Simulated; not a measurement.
# TmBr3Rb, PBE: a self-consistent calculation at fixed positions

Program: an electronic-structure code (development build), plane waves with its own PAW datasets. The cell is a known structure type with other elements put in, at an estimated volume. It was generated, and needn't be a real material.

## Input

Lengths are in Å, energies in eV and positions fractional. Keys for the starting density, mixing and convergence are left out.

```yaml
crystal:
  lattice:
    - [5.6976924, 0.0, 0.0]
    - [0.0, 5.6976924, 0.0]
    - [0.0, 0.0, 5.6976924]
  atoms:
    - { symbol: Tm, position: [0.0, 0.0, 0.0], spin: 2.0 }
    - { symbol: Br, position: [0.5, 0.0, 0.0] }
    - { symbol: Br, position: [0.0, 0.5, 0.0] }
    - { symbol: Br, position: [0.0, 0.0, 0.5] }
    - { symbol: Rb, position: [0.5, 0.5, 0.5] }
kpoints:
  mp_grid: { grid: [3, 3, 3], shift: [0.0, 0.0, 0.0] }
magnetization:
  spin_polarized: true
scf:
  occupations: { method: fermi_dirac, width: 0.0546 }
hamiltonian:
  pseudopotentials: { kind: paw }
  xc: pbe
basis:
  ecutwfc: 420
```

## Result

- Free energy: -24537.6791 eV per cell, -4907.5358 eV per atom (its zero depends on the PAW datasets)
- Energy extrapolated to zero smearing: -24537.6267 eV per cell
- Valence electrons: 53
- k-points at the start of the run: 14 (the crystal's symmetry wasn't imposed)
- Spin: collinear
- Total spin moment of the cell: about 1.1 μB

Electrons near each atom are the smooth valence density's integral over a sphere (radii in Å: Tm 1.40, Br 1.40, Rb 1.40). The spheres may overlap, only waves up to 11 Å⁻¹ are summed, and the values aren't ionic charges. The spin moments are the program's own, from other spheres that don't overlap.

| Atom | Electrons | Spin moment, μB |
|---|---|---|
| Tm 1 | 20.90 | 1.07 |
| Br 2 | 6.09 | 0.00 |
| Br 3 | 6.09 | 0.00 |
| Br 4 | 6.09 | 0.00 |
| Rb 5 | 7.44 | 0.00 |

Long-wave Fourier components of the smooth valence density, as its integral over the cell times exp(-iG·r), in electrons:

| h k l | d, Å | Re | Im |
|---|---|---|---|
| 0 0 1 | 5.698 | 18.8 | 0.00 |
| 0 1 0 | 5.698 | 18.8 | 0.00 |
| 1 0 0 | 5.698 | 18.8 | 0.00 |
| 0 1 1 | 4.029 | 19.3 | 0.00 |
| 0 1 -1 | 4.029 | 19.3 | 0.00 |
| 1 0 1 | 4.029 | 19.3 | 0.00 |
| 1 0 -1 | 4.029 | 19.3 | 0.00 |
| 1 1 0 | 4.029 | 19.3 | 0.00 |
| 1 -1 0 | 4.029 | 19.3 | 0.00 |
| 1 1 1 | 3.290 | 1.88 | 0.00 |
| 1 1 -1 | 3.290 | 1.88 | 0.00 |
| 1 -1 1 | 3.290 | 1.88 | 0.00 |
| 1 -1 -1 | 3.290 | 1.88 | 0.00 |
| 0 0 2 | 2.849 | 27.1 | 0.00 |

This state isn't known to be the ground state. An open f shell has many self-consistent states, and a run often ends in a higher one.
